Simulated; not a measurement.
# SrAu5, a composed functional: a self-consistent calculation at fixed positions

Program: an electronic-structure code (development build), plane waves with its own PAW datasets. The cell is a known structure type with other elements put in, at an estimated volume, with no exact symmetry. It was generated, and needn't be a real material.

## Input

Lengths are in Å, energies in eV and positions fractional. Keys for the starting density, mixing and convergence are left out.

```yaml
crystal:
  lattice:
    - [2.78162866, 4.98912417, -0.13815884]
    - [-2.96443072, 5.09466588, -0.17191394]
    - [0.02769028, -0.14685547, 4.6565051]
  atoms:
    - { symbol: Sr, position: [0.984086, 0.009767, 0.979508] }
    - { symbol: Au, position: [0.40169, 0.309757, 0.030435] }
    - { symbol: Au, position: [0.600176, 0.716274, 0.938933] }
    - { symbol: Au, position: [0.535038, 0.49981, 0.494408] }
    - { symbol: Au, position: [0.472626, 0.022797, 0.564658] }
    - { symbol: Au, position: [0.015201, 0.482515, 0.517548] }
kpoints:
  mp_grid: { grid: [4, 4, 4], shift: [0.0, 0.0, 0.0] }
magnetization:
  spin_polarized: false
scf:
  occupations: { method: gaussian, width: 0.1369 }
  lower_state_search: "off"
hamiltonian:
  pseudopotentials: { kind: paw }
  xc: { exchange: pbe, correlation: lyp }
basis:
  ecutwfc: 420
```

## Result

- Free energy: -69218.7810 eV per cell, -11536.4635 eV per atom (its zero depends on the PAW datasets)
- Energy extrapolated to zero smearing: -69218.7723 eV per cell
- Valence electrons: 105
- k-points at the start of the run: 36
- Spin: not polarised

Electrons near each atom are the smooth valence density's integral over a sphere (radii in Å: Sr 1.40, Au 1.40). The spheres may overlap, only waves up to 11 Å⁻¹ are summed, and the values aren't ionic charges.

| Atom | Electrons |
|---|---|
| Sr 1 | 8.01 |
| Au 2 | 17.95 |
| Au 3 | 18.08 |
| Au 4 | 17.98 |
| Au 5 | 18.07 |
| Au 6 | 17.84 |

Long-wave Fourier components of the smooth valence density, as the integral over the cell of the density times exp(-iG·r), in electrons:

| h k l | d, Å | Re | Im |
|---|---|---|---|
| 0 1 0 | 5.067 | -18.0 | -3.75 |
| 1 1 0 | 5.032 | -19.3 | -2.95 |
| 1 0 0 | 4.913 | -33.8 | 0.11 |
| 0 0 1 | 4.650 | -8.62 | 10.9 |
| 1 1 -1 | 3.526 | 2.72 | 12.9 |
| 0 1 -1 | 3.496 | 18.5 | -2.02 |
| 1 0 -1 | 3.414 | -0.18 | 5.08 |
| 0 1 1 | 3.359 | 5.87 | 7.34 |
| 1 0 1 | 3.341 | -6.55 | -3.70 |
| 1 1 1 | 3.314 | 16.0 | -2.71 |
| 1 2 0 | 2.943 | 15.9 | 1.21 |
| 1 -1 0 | 2.872 | 11.2 | -1.62 |
| 2 1 0 | 2.852 | 11.9 | 6.76 |
| 1 2 -1 | 2.557 | 31.4 | -7.46 |

This state isn't known to be the ground state.
